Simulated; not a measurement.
# SiMg3, r2SCAN: a self-consistent calculation at fixed positions

Program: an electronic-structure code (development build), plane waves with its own PAW datasets. The cell is a known structure type with other elements put in, then strained and with its atoms displaced. It was generated, and needn't be a real material.

## Input

Lengths are in Å, energies in eV and positions fractional. Keys for the starting density, mixing and convergence are left out.

```yaml
crystal:
  lattice:
    - [3.9743, 0.003483, 0.002668]
    - [0.003483, 3.968613, -0.003929]
    - [0.002668, -0.003929, 3.970793]
  atoms:
    - { symbol: Si, position: [0.994164, 0.014253, 0.979922] }
    - { symbol: Mg, position: [0.980067, 0.461058, 0.487376] }
    - { symbol: Mg, position: [0.494782, 0.995553, 0.522533] }
    - { symbol: Mg, position: [0.509132, 0.500252, 0.030367] }
kpoints:
  mp_grid: { grid: [5, 5, 5], shift: [0.5, 0.5, 0.5] }
magnetization:
  spin_polarized: false
scf:
  occupations: { method: fermi_dirac }
  lower_state_search: "off"
hamiltonian:
  pseudopotentials: { kind: paw }
  xc: r2scan
basis:
  ecutwfc: 500
```

## Result

- Free energy: -6417.5681 eV per cell, -1604.3920 eV per atom (its zero depends on the PAW datasets)
- Energy extrapolated to zero smearing: -6417.5541 eV per cell
- Valence electrons: 34
- k-points at the start of the run: 63
- Spin: not polarised

Electrons near each atom are the smooth valence density's integral over a sphere (radii in Å: Si 1.40, Mg 1.40). The spheres may overlap, only waves up to 11 Å⁻¹ are summed, and the values aren't ionic charges.

| Atom | Electrons |
|---|---|
| Si 1 | 3.45 |
| Mg 2 | 9.25 |
| Mg 3 | 9.24 |
| Mg 4 | 9.23 |

Long-wave Fourier components of the smooth valence density, as its integral over the cell times exp(-iG·r), in electrons:

| h k l | d, Å | Re | Im |
|---|---|---|---|
| 1 0 0 | 3.974 | -6.01 | 1.29 |
| 0 0 1 | 3.971 | -6.02 | -0.76 |
| 0 1 0 | 3.969 | -5.73 | -1.91 |
| 1 0 1 | 2.811 | -5.65 | -0.30 |
| 1 1 0 | 2.811 | -5.48 | -3.38 |
| 0 1 -1 | 2.810 | -5.85 | -1.53 |
| 1 0 -1 | 2.807 | -5.99 | -0.12 |
| 1 -1 0 | 2.806 | -5.93 | 0.52 |
| 0 1 1 | 2.804 | -6.14 | 4.34 |
| 1 1 -1 | 2.295 | 18.4 | 3.79 |
| 1 -1 1 | 2.294 | 18.6 | -2.54 |
| 1 1 1 | 2.294 | 18.0 | 0.68 |
| 1 -1 -1 | 2.289 | 18.6 | 0.52 |
| 2 0 0 | 1.987 | 16.9 | 1.14 |

This state isn't known to be the ground state.
